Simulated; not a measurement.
# Ni5Sm, PBE +U: a self-consistent calculation at fixed positions

Program: an electronic-structure code (development build), plane waves with its own PAW datasets. The cell matches entry 1538093 of the Crystallography Open Database, at 1.035 times its volume per atom.

## Input

Lengths are in Å, energies in eV and positions fractional. Keys for the starting density, mixing and convergence are left out.

```yaml
crystal:
  lattice:
    - [4.98075822, 0.0, 0.0]
    - [-2.49037911, 4.31346407, 0.0]
    - [0.0, 0.0, 4.01980771]
  atoms:
    - { symbol: Ni, position: [0.3333, 0.6667, 0.0], spin: 2.0 }
    - { symbol: Ni, position: [0.6666, 0.3333, 0.0], spin: 2.0 }
    - { symbol: Sm, position: [0.0, 0.0, 0.0], spin: 5.0 }
    - { symbol: Ni, position: [0.5, 0.0, 0.5], spin: 2.0 }
    - { symbol: Ni, position: [0.5, 0.5, 0.5], spin: 2.0 }
    - { symbol: Ni, position: [0.0, 0.5, 0.5], spin: 2.0 }
kpoints:
  mp_grid: { grid: [4, 4, 5], shift: [0.0, 0.0, 0.5] }
magnetization:
  spin_polarized: true
scf:
  occupations: { method: fermi_dirac, width: 0.0292 }
hamiltonian:
  pseudopotentials: { kind: paw }
  xc: pbe
  hubbard:
    projectors: all-electron-ortho-atomic
    sites:
      - { species: Ni, l: d, u_eff: 1.29 }
      - { species: Sm, l: f, u_eff: 4.94 }
basis:
  ecutwfc: 420
```

## Result

- Free energy: -37440.3308 eV per cell, -6240.0551 eV per atom (its zero depends on the PAW datasets)
- Energy extrapolated to zero smearing: -37440.3249 eV per cell
- Valence electrons: 106
- k-points at the start of the run: 42 (the crystal's symmetry wasn't imposed)
- Spin: collinear
- Total spin moment of the cell: about 3.2 μB

Electrons near each atom are the smooth valence density's integral over a sphere (radii in Å: Ni 1.38, Sm 1.40). The spheres may overlap, only waves up to 11 Å⁻¹ are summed, and the values aren't ionic charges. The spin moments are the program's own, from other spheres that don't overlap.

| Atom | Electrons | Spin moment, μB |
|---|---|---|
| Ni 1 | 17.81 | -0.46 |
| Ni 2 | 17.81 | -0.46 |
| Sm 3 | 13.66 | 5.27 |
| Ni 4 | 17.87 | -0.53 |
| Ni 5 | 17.86 | -0.53 |
| Ni 6 | 17.86 | -0.53 |

Long-wave Fourier components of the smooth valence density, as its integral over the cell times exp(-iG·r), in electrons:

| h k l | d, Å | Re | Im |
|---|---|---|---|
| 0 1 0 | 4.314 | -19.8 | 0.00 |
| 1 0 0 | 4.314 | -19.8 | 0.00 |
| 1 -1 0 | 4.314 | -19.8 | 0.00 |
| 0 0 1 | 4.020 | -4.27 | 0.00 |
| 0 1 1 | 2.941 | 8.47 | 0.00 |
| 0 1 -1 | 2.941 | 8.47 | 0.00 |
| 1 0 1 | 2.941 | 8.46 | 0.00 |
| 1 0 -1 | 2.941 | 8.46 | 0.00 |
| 1 -1 1 | 2.941 | 8.46 | 0.00 |
| 1 -1 -1 | 2.941 | 8.46 | 0.00 |
| 1 1 0 | 2.490 | 19.2 | 0.01 |
| 1 -2 0 | 2.490 | 19.2 | 0.01 |
| 2 -1 0 | 2.490 | 19.2 | 0.02 |
| 0 2 0 | 2.157 | 27.9 | 0.00 |

This state isn't known to be the ground state. An open f shell has many self-consistent states, and a run often ends in a higher one.
